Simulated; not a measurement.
# BaKS6Ta2, PBE: a self-consistent calculation at fixed positions

Program: an electronic-structure code (development build), plane waves with its own PAW datasets. The cell is a crystal's, with a point defect. It was generated, and needn't be a real material.

## Input

Lengths are in Å, energies in eV and positions fractional. Keys for the starting density, mixing and convergence are left out.

```yaml
crystal:
  lattice:
    - [6.383773, 0.021991, 0.151545]
    - [-3.172842, 6.173472, 0.10683]
    - [0.127151, 0.17691, 5.813259]
  atoms:
    - { symbol: Ba, position: [0.370706, 0.678934, 0.768536] }
    - { symbol: K, position: [0.666753, 0.345029, 0.304887] }
    - { symbol: S, position: [0.152056, 0.335656, 0.24896] }
    - { symbol: S, position: [0.831754, 0.19831, 0.784183] }
    - { symbol: S, position: [0.618563, 0.835899, 0.246159] }
    - { symbol: S, position: [0.82092, 0.646908, 0.701188] }
    - { symbol: S, position: [0.131485, 0.82081, 0.245338] }
    - { symbol: S, position: [0.346167, 0.142083, 0.716731] }
    - { symbol: Ta, position: [0.921918, 0.971632, 0.025235] }
    - { symbol: Ta, position: [0.009245, 0.013977, 0.478186] }
kpoints:
  mp_grid: { grid: [3, 3, 3], shift: [0.0, 0.0, 0.5] }
magnetization:
  spin_polarized: false
scf:
  occupations: { method: methfessel_paxton, width: 0.0121 }
  lower_state_search: "off"
hamiltonian:
  pseudopotentials: { kind: paw }
  xc: pbe
basis:
  ecutwfc: 420
```

## Result

- Free energy: -32774.8155 eV per cell, -3277.4815 eV per atom (its zero depends on the PAW datasets)
- Energy extrapolated to zero smearing: -32774.8154 eV per cell
- Valence electrons: 81
- k-points at the start of the run: 14
- Spin: not polarised

Electrons near each atom are the smooth valence density's integral over a sphere (radii in Å: Ba 1.40, K 1.40, S 1.32, Ta 1.40). The spheres may overlap, only waves up to 11 Å⁻¹ are summed, and the values aren't ionic charges.

| Atom | Electrons |
|---|---|
| Ba 1 | 7.34 |
| K 2 | 7.86 |
| S 3 | 5.41 |
| S 4 | 5.39 |
| S 5 | 5.70 |
| S 6 | 5.33 |
| S 7 | 5.54 |
| S 8 | 5.34 |
| Ta 9 | 11.57 |
| Ta 10 | 11.39 |

Long-wave Fourier components of the smooth valence density, as its integral over the cell times exp(-iG·r), in electrons:

| h k l | d, Å | Re | Im |
|---|---|---|---|
| 0 1 0 | 6.176 | 17.8 | 1.14 |
| 0 0 1 | 5.801 | -2.86 | -3.31 |
| 1 0 0 | 5.678 | 15.3 | 5.95 |
| 1 -1 0 | 5.657 | 16.1 | 2.61 |
| 0 1 1 | 4.360 | -1.08 | 1.87 |
| 1 0 1 | 4.203 | 2.65 | -1.38 |
| 0 1 -1 | 4.108 | 3.82 | 5.50 |
| 1 -1 1 | 4.076 | -2.98 | 4.94 |
| 1 -1 -1 | 4.024 | 0.81 | 9.77 |
| 1 0 -1 | 3.927 | -2.54 | 6.20 |
| 1 1 0 | 3.466 | 16.5 | 0.10 |
| 1 -2 0 | 3.452 | 18.1 | 0.85 |
| 2 -1 0 | 3.189 | 15.5 | 2.03 |
| 0 2 0 | 3.088 | 0.84 | 3.19 |

This state isn't known to be the ground state.
